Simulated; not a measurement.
# Fe2C2O6, PBE: a self-consistent calculation at fixed positions

Program: an electronic-structure code (development build), plane waves with its own PAW datasets. The cell is strained, with displaced atoms. It was generated, and needn't be a real material.

## Input

Lengths are in Å, energies in eV and positions fractional. Keys for the starting density, mixing and convergence are left out.

```yaml
crystal:
  lattice:
    - [4.718993, -0.001207, 0.087736]
    - [-2.360542, 4.16272, -0.073218]
    - [-2.263976, 1.350943, 5.323308]
  atoms:
    - { symbol: Fe, position: [0.020106, 0.006705, 0.000352] }
    - { symbol: Fe, position: [0.503178, 0.493916, 0.487129] }
    - { symbol: C, position: [0.261169, 0.749046, 0.756905] }
    - { symbol: C, position: [0.750226, 0.257356, 0.250454] }
    - { symbol: O, position: [0.530077, 0.761743, 0.744956] }
    - { symbol: O, position: [0.23504, 0.023288, 0.748823] }
    - { symbol: O, position: [0.983098, 0.483426, 0.747854] }
    - { symbol: O, position: [0.477672, 0.260177, 0.254208] }
    - { symbol: O, position: [0.738381, 0.972047, 0.238582] }
    - { symbol: O, position: [0.045268, 0.531935, 0.252676] }
kpoints:
  mp_grid: { grid: [5, 5, 4], shift: [0.0, 0.0, 0.5] }
magnetization:
  spin_polarized: false
scf:
  occupations: { method: fermi_dirac }
  lower_state_search: "off"
hamiltonian:
  pseudopotentials: { kind: paw }
  xc: pbe
basis:
  ecutwfc: 420
```

## Result

- Free energy: -12860.8813 eV per cell, -1286.0881 eV per atom (its zero depends on the PAW datasets)
- Energy extrapolated to zero smearing: -12860.7982 eV per cell
- Valence electrons: 76
- k-points at the start of the run: 50
- Spin: not polarised

Electrons near each atom are the smooth valence density's integral over a sphere (radii in Å: Fe 1.40, C 1.06, O 0.95). The spheres may overlap, only waves up to 11 Å⁻¹ are summed, and the values aren't ionic charges.

| Atom | Electrons |
|---|---|
| Fe 1 | 15.27 |
| Fe 2 | 15.31 |
| C 3 | 5.71 |
| C 4 | 5.33 |
| O 5 | 5.93 |
| O 6 | 5.83 |
| O 7 | 5.88 |
| O 8 | 5.91 |
| O 9 | 5.80 |
| O 10 | 5.80 |

Long-wave Fourier components of the smooth valence density, as its integral over the cell times exp(-iG·r), in electrons:

| h k l | d, Å | Re | Im |
|---|---|---|---|
| 0 0 1 | 5.374 | 0.04 | -1.12 |
| 0 1 0 | 4.043 | -0.08 | -0.40 |
| 1 0 0 | 4.000 | -0.22 | -2.01 |
| 1 -1 -1 | 3.941 | -0.01 | 0.87 |
| 1 -1 0 | 3.716 | 13.6 | -1.11 |
| 0 1 1 | 3.677 | 13.8 | 1.81 |
| 1 0 -1 | 3.621 | 13.8 | -3.35 |
| 0 1 -1 | 2.916 | 32.5 | -1.45 |
| 1 0 1 | 2.912 | 31.6 | 0.28 |
| 1 -1 -2 | 2.822 | 29.9 | -3.55 |
| 0 0 2 | 2.687 | -6.83 | 1.21 |
| 1 -1 1 | 2.584 | 0.09 | -0.70 |
| 0 1 2 | 2.532 | 0.68 | -3.69 |
| 1 0 -2 | 2.505 | -0.54 | 1.06 |

This state isn't known to be the ground state.
